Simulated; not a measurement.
# FeSbS, PBE0: a self-consistent calculation at fixed positions

Program: an electronic-structure code (development build), plane waves with its own PAW datasets. The cell is a known structure type with other elements put in, at an estimated volume. It was generated, and needn't be a real material.

## Input

Lengths are in Å, energies in eV and positions fractional. Keys for the starting density, mixing and convergence are left out.

```yaml
crystal:
  lattice:
    - [0.0, 2.99488429, 2.99488429]
    - [2.99488429, 0.0, 2.99488429]
    - [2.99488429, 2.99488429, 0.0]
  atoms:
    - { symbol: Fe, position: [0.5, 0.5, 0.5], spin: 4.0 }
    - { symbol: Sb, position: [0.0, 0.0, 0.0], spin: 0.0 }
    - { symbol: S, position: [0.25, 0.25, 0.25], spin: 0.0 }
kpoints:
  mp_grid: { grid: [3, 3, 3], shift: [0, 0, 0] }
magnetization:
  spin_polarized: true
scf:
  occupations: { method: fermi_dirac, width: 0.0907 }
hamiltonian:
  pseudopotentials: { kind: paw }
  xc: pbe0
basis:
  ecutwfc: 420
```

## Result

The hybrid ran on the mesh above. Its free energy and density were then corrected to a 5×5×5 mesh, by adding the change that a PBE run showed between the two meshes.

- Free energy: -11867.2224 eV per cell, -3955.7408 eV per atom (its zero depends on the PAW datasets)
- Valence electrons: 37
- k-points at the start of the run: 4
- Spin: collinear
- Total spin moment of the cell: about 4.1 μB

Electrons near each atom are the smooth valence density's integral over a sphere (radii in Å: Fe 1.40, Sb 1.40, S 1.32). The spheres may overlap, only waves up to 11 Å⁻¹ are summed, and the values aren't ionic charges. The spin moments are the program's own, from other spheres that don't overlap.

| Atom | Electrons | Spin moment, μB |
|---|---|---|
| Fe 1 | 15.28 | 3.06 |
| Sb 2 | 13.24 | 0.12 |
| S 3 | 5.59 | 0.00 |

Long-wave Fourier components of the smooth valence density, as the integral over the cell of the density times exp(-iG·r), in electrons:

| h k l | d, Å | Re | Im |
|---|---|---|---|
| 0 0 1 | 3.458 | -2.37 | -3.18 |
| 0 1 0 | 3.458 | -2.37 | -3.18 |
| 1 0 0 | 3.458 | -2.37 | -3.18 |
| 1 1 1 | 3.458 | -2.37 | 3.18 |
| 0 1 1 | 2.995 | 17.6 | 0.00 |
| 1 0 1 | 2.995 | 17.6 | 0.00 |
| 1 1 0 | 2.995 | 17.6 | 0.00 |
| 1 -1 0 | 2.118 | 16.2 | 0.00 |
| 0 1 -1 | 2.118 | 16.2 | 0.00 |
| 1 0 -1 | 2.118 | 16.2 | 0.00 |
| 1 2 1 | 2.118 | 16.2 | 0.00 |
| 2 1 1 | 2.118 | 16.2 | 0.00 |
| 1 1 2 | 2.118 | 16.2 | 0.00 |
| 0 2 1 | 1.806 | -2.48 | 0.40 |

This state isn't known to be the ground state. The atoms' spin moments are those before the correction to the finer mesh. A hybrid can settle in a wrong state on a partly filled d or f shell, so these values are doubtful.
